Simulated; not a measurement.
# Pd8Cl8Sr16, r2SCAN: a self-consistent calculation at fixed positions

Program: an electronic-structure code (development build), plane waves with its own PAW datasets. The cell is disordered. It was generated, and needn't be a real material.

## Input

Lengths are in Å, energies in eV and positions fractional. Keys for the starting density, mixing and convergence are left out.

```yaml
crystal:
  lattice:
    - [8.749618, -0.724409, -0.294615]
    - [-1.95874, 10.792894, -0.054959]
    - [-1.951709, 0.897208, 9.430253]
  atoms:
    - { symbol: Pd, position: [0.057625, 0.183561, 0.691589] }
    - { symbol: Pd, position: [0.184775, 0.501603, 0.174954] }
    - { symbol: Pd, position: [0.274904, 0.478037, 0.458534] }
    - { symbol: Pd, position: [0.777988, 0.208487, 0.741175] }
    - { symbol: Pd, position: [0.501478, 0.025983, 0.306765] }
    - { symbol: Pd, position: [0.659635, 0.689396, 0.498738] }
    - { symbol: Pd, position: [0.84562, 0.853217, 0.113896] }
    - { symbol: Pd, position: [0.172816, 0.952481, 0.185336] }
    - { symbol: Cl, position: [0.158391, 0.058724, 0.510645] }
    - { symbol: Cl, position: [0.259969, 0.263668, 0.549925] }
    - { symbol: Cl, position: [0.734937, 0.351098, 0.332587] }
    - { symbol: Cl, position: [0.952634, 0.321011, 0.211986] }
    - { symbol: Cl, position: [0.492913, 0.530964, 0.322613] }
    - { symbol: Cl, position: [0.66996, 0.79861, 0.877032] }
    - { symbol: Cl, position: [0.946219, 0.742711, 0.485481] }
    - { symbol: Cl, position: [0.327143, 0.354703, 0.772002] }
    - { symbol: Sr, position: [0.994508, 0.9288, 0.852171] }
    - { symbol: Sr, position: [0.587332, 0.397008, 0.585938] }
    - { symbol: Sr, position: [0.564474, 0.586771, 0.052732] }
    - { symbol: Sr, position: [0.816554, 0.619468, 0.80925] }
    - { symbol: Sr, position: [0.482106, 0.889339, 0.026836] }
    - { symbol: Sr, position: [0.976256, 0.436231, 0.575003] }
    - { symbol: Sr, position: [0.934346, 0.606539, 0.255591] }
    - { symbol: Sr, position: [0.615151, 0.949093, 0.62504] }
    - { symbol: Sr, position: [0.687656, 0.337411, 0.984835] }
    - { symbol: Sr, position: [0.832697, 0.964556, 0.379353] }
    - { symbol: Sr, position: [0.351423, 0.248112, 0.293873] }
    - { symbol: Sr, position: [0.048988, 0.209458, 0.002974] }
    - { symbol: Sr, position: [0.191959, 0.571862, 0.870598] }
    - { symbol: Sr, position: [0.233646, 0.839126, 0.668915] }
    - { symbol: Sr, position: [0.426135, 0.126112, 0.769759] }
    - { symbol: Sr, position: [0.332261, 0.753889, 0.371616] }
kpoints:
  mp_grid: { grid: [2, 2, 2], shift: [0.0, 0.5, 0.0] }
magnetization:
  spin_polarized: false
scf:
  occupations: { method: fermi_dirac }
  lower_state_search: "off"
hamiltonian:
  pseudopotentials: { kind: paw }
  xc: r2scan
basis:
  ecutwfc: 500
```

## Result

- Free energy: -121449.8644 eV per cell, -3795.3083 eV per atom (its zero depends on the PAW datasets)
- Energy extrapolated to zero smearing: -121449.5513 eV per cell
- Valence electrons: 360
- k-points at the start of the run: 4
- Spin: not polarised

Electrons near each atom are the smooth valence density's integral over a sphere (radii in Å: Pd 1.40, Cl 1.28, Sr 1.40). The spheres may overlap, only waves up to 11 Å⁻¹ are summed, and the values aren't ionic charges.

| Atom | Electrons |
|---|---|
| Pd 1 | 17.38 |
| Pd 2 | 17.28 |
| Pd 3 | 17.42 |
| Pd 4 | 17.29 |
| Pd 5 | 17.27 |
| Pd 6 | 17.31 |
| Pd 7 | 17.32 |
| Pd 8 | 17.18 |
| Cl 9 | 6.42 |
| Cl 10 | 6.66 |
| Cl 11 | 6.29 |
| Cl 12 | 6.32 |
| Cl 13 | 6.39 |
| Cl 14 | 6.40 |
| Cl 15 | 6.35 |
| Cl 16 | 6.33 |
| Sr 17 | 8.10 |
| Sr 18 | 8.16 |
| Sr 19 | 8.15 |
| Sr 20 | 8.14 |
| Sr 21 | 8.06 |
| Sr 22 | 8.10 |
| Sr 23 | 8.09 |
| Sr 24 | 8.14 |
| Sr 25 | 8.09 |
| Sr 26 | 8.06 |
| Sr 27 | 8.04 |
| Sr 28 | 8.06 |
| Sr 29 | 8.12 |
| Sr 30 | 8.18 |
| Sr 31 | 8.17 |
| Sr 32 | 8.10 |

Long-wave Fourier components of the smooth valence density, as its integral over the cell times exp(-iG·r), in electrons:

| h k l | d, Å | Re | Im |
|---|---|---|---|
| 0 1 0 | 10.574 | 1.20 | -2.95 |
| 0 0 1 | 9.367 | -28.2 | -15.0 |
| 1 0 0 | 8.280 | 10.8 | -6.34 |
| 1 -1 0 | 7.434 | 22.4 | 19.7 |
| 0 1 1 | 7.245 | 47.7 | 16.1 |
| 1 0 -1 | 7.011 | 41.1 | 0.21 |
| 0 1 -1 | 6.799 | -19.9 | 2.58 |
| 1 -1 -1 | 6.658 | 0.23 | -9.24 |
| 1 1 0 | 5.875 | -17.3 | 0.98 |
| 1 0 1 | 5.623 | -4.27 | 21.2 |
| 0 2 0 | 5.287 | 14.0 | 14.0 |
| 1 1 -1 | 5.269 | -7.99 | -14.0 |
| 1 -1 1 | 5.240 | -13.3 | -2.11 |
| 1 -2 0 | 5.032 | -11.7 | -45.8 |

This state isn't known to be the ground state.
